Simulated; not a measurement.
# Ir, r2SCAN: a self-consistent calculation at fixed positions

Program: an electronic-structure code (development build), plane waves with its own PAW datasets. The system is an isolated atom, molecule or cluster in a periodic box.

## Input

Lengths are in Å, energies in eV and positions fractional. Keys for the starting density, mixing and convergence are left out.

```yaml
crystal:
  lattice:
    - [11.04758, 0.0, 0.0]
    - [0.0, 10.959506, 0.0]
    - [0.0, 0.0, 10.428198]
  atoms:
    - { symbol: Ir, position: [0.5, 0.5, 0.5], spin: 3.0 }
kpoints:
  mp_grid: { grid: [1, 1, 1], shift: [0.0, 0.0, 0.0] }
magnetization:
  spin_polarized: true
scf:
  occupations: { method: gaussian, width: 0.0213 }
hamiltonian:
  pseudopotentials: { kind: paw }
  xc: r2scan
basis:
  ecutwfc: 500
```

## Result

- Free energy: -11941.5998 eV per cell, -11941.5998 eV per atom (its zero depends on the PAW datasets)
- Energy extrapolated to zero smearing: -11941.5998 eV per cell
- Valence electrons: 17
- k-points at the start of the run: 1 (the crystal's symmetry wasn't imposed)
- Spin: collinear
- Total spin moment of the cell: about 3.0 μB

Electrons near each atom are the smooth valence density's integral over a sphere (radii in Å: Ir 1.40). The spheres may overlap, only waves up to 11 Å⁻¹ are summed, and the values aren't ionic charges. The spin moments are the program's own, from other spheres that don't overlap.

| Atom | Electrons | Spin moment, μB |
|---|---|---|
| Ir 1 | 15.26 | 3.00 |

Long-wave Fourier components of the smooth valence density, as its integral over the cell times exp(-iG·r), in electrons:

| h k l | d, Å | Re | Im |
|---|---|---|---|
| 1 0 0 | 11.048 | -16.2 | 0.00 |
| 0 1 0 | 10.960 | -16.2 | 0.00 |
| 0 0 1 | 10.428 | -16.1 | 0.00 |
| 1 1 0 | 7.780 | 15.4 | 0.00 |
| 1 -1 0 | 7.780 | 15.6 | 0.00 |
| 1 0 1 | 7.583 | 15.4 | 0.00 |
| 1 0 -1 | 7.583 | 15.5 | 0.00 |
| 0 1 1 | 7.555 | 15.5 | 0.00 |
| 0 1 -1 | 7.555 | 15.4 | 0.00 |
| 1 1 1 | 6.236 | -14.7 | 0.00 |
| 1 1 -1 | 6.236 | -14.7 | 0.00 |
| 1 -1 1 | 6.236 | -14.7 | 0.00 |
| 1 -1 -1 | 6.236 | -14.9 | 0.00 |
| 2 0 0 | 5.524 | 14.2 | 0.00 |

This state isn't known to be the ground state.
